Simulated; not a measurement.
# SrPdSn3, PBE +U: a self-consistent calculation at fixed positions

Program: an electronic-structure code (development build), plane waves with its own PAW datasets. The cell is strained, with displaced atoms. It was generated, and needn't be a real material.

## Input

Lengths are in Å, energies in eV and positions fractional. Keys for the starting density, mixing and convergence are left out.

```yaml
crystal:
  lattice:
    - [-0.059391, 4.811479, 0.004552]
    - [4.813361, -0.059391, 0.057457]
    - [2.309631, 2.370708, -5.527111]
  atoms:
    - { symbol: Sr, position: [0.982705, 0.969272, 0.004626] }
    - { symbol: Pd, position: [0.658727, 0.615512, 0.730699] }
    - { symbol: Sn, position: [0.767346, 0.248299, 0.494926] }
    - { symbol: Sn, position: [0.263549, 0.764941, 0.507747] }
    - { symbol: Sn, position: [0.404944, 0.430719, 0.205831] }
kpoints:
  mp_grid: { grid: [4, 4, 3], shift: [0.0, 0.5, 0.0] }
magnetization:
  spin_polarized: false
scf:
  occupations: { method: fermi_dirac }
  lower_state_search: "off"
hamiltonian:
  pseudopotentials: { kind: paw }
  xc: pbe
  hubbard:
    projectors: all-electron-ortho-atomic
    sites: [{ species: Pd, l: d, u_eff: 2.56 }]
basis:
  ecutwfc: 420
```

## Result

- Free energy: -28591.5764 eV per cell, -5718.3153 eV per atom (its zero depends on the PAW datasets)
- Energy extrapolated to zero smearing: -28591.5451 eV per cell
- Valence electrons: 70
- k-points at the start of the run: 24
- Spin: not polarised

Electrons near each atom are the smooth valence density's integral over a sphere (radii in Å: Sr 1.40, Pd 1.40, Sn 1.40). The spheres may overlap, only waves up to 11 Å⁻¹ are summed, and the values aren't ionic charges.

| Atom | Electrons |
|---|---|
| Sr 1 | 8.00 |
| Pd 2 | 17.42 |
| Sn 3 | 12.31 |
| Sn 4 | 12.31 |
| Sn 5 | 12.39 |

Eigenvalues of the Hubbard occupation matrices (for one spin):

- Pd 2 4d: 0.92 0.95 0.95 0.96 0.97

Long-wave Fourier components of the smooth valence density, as its integral over the cell times exp(-iG·r), in electrons:

| h k l | d, Å | Re | Im |
|---|---|---|---|
| 0 0 1 | 5.557 | -14.4 | 4.47 |
| 0 1 0 | 4.455 | -13.1 | 6.51 |
| 1 0 0 | 4.418 | -9.98 | 7.09 |
| 1 0 1 | 4.411 | -12.3 | -2.13 |
| 0 1 1 | 4.377 | -10.7 | -2.88 |
| 1 -1 0 | 3.445 | 8.54 | -1.44 |
| 1 1 1 | 3.361 | 8.63 | 1.33 |
| 0 1 -1 | 2.970 | 14.2 | 0.69 |
| 1 -1 1 | 2.948 | 25.6 | 2.59 |
| 1 0 -1 | 2.938 | 16.5 | -1.90 |
| 1 0 2 | 2.932 | 15.0 | -0.21 |
| 1 -1 -1 | 2.908 | 16.6 | -3.62 |
| 0 1 2 | 2.902 | 20.9 | 1.82 |
| 1 1 0 | 2.899 | 22.1 | -5.32 |

This state isn't known to be the ground state.
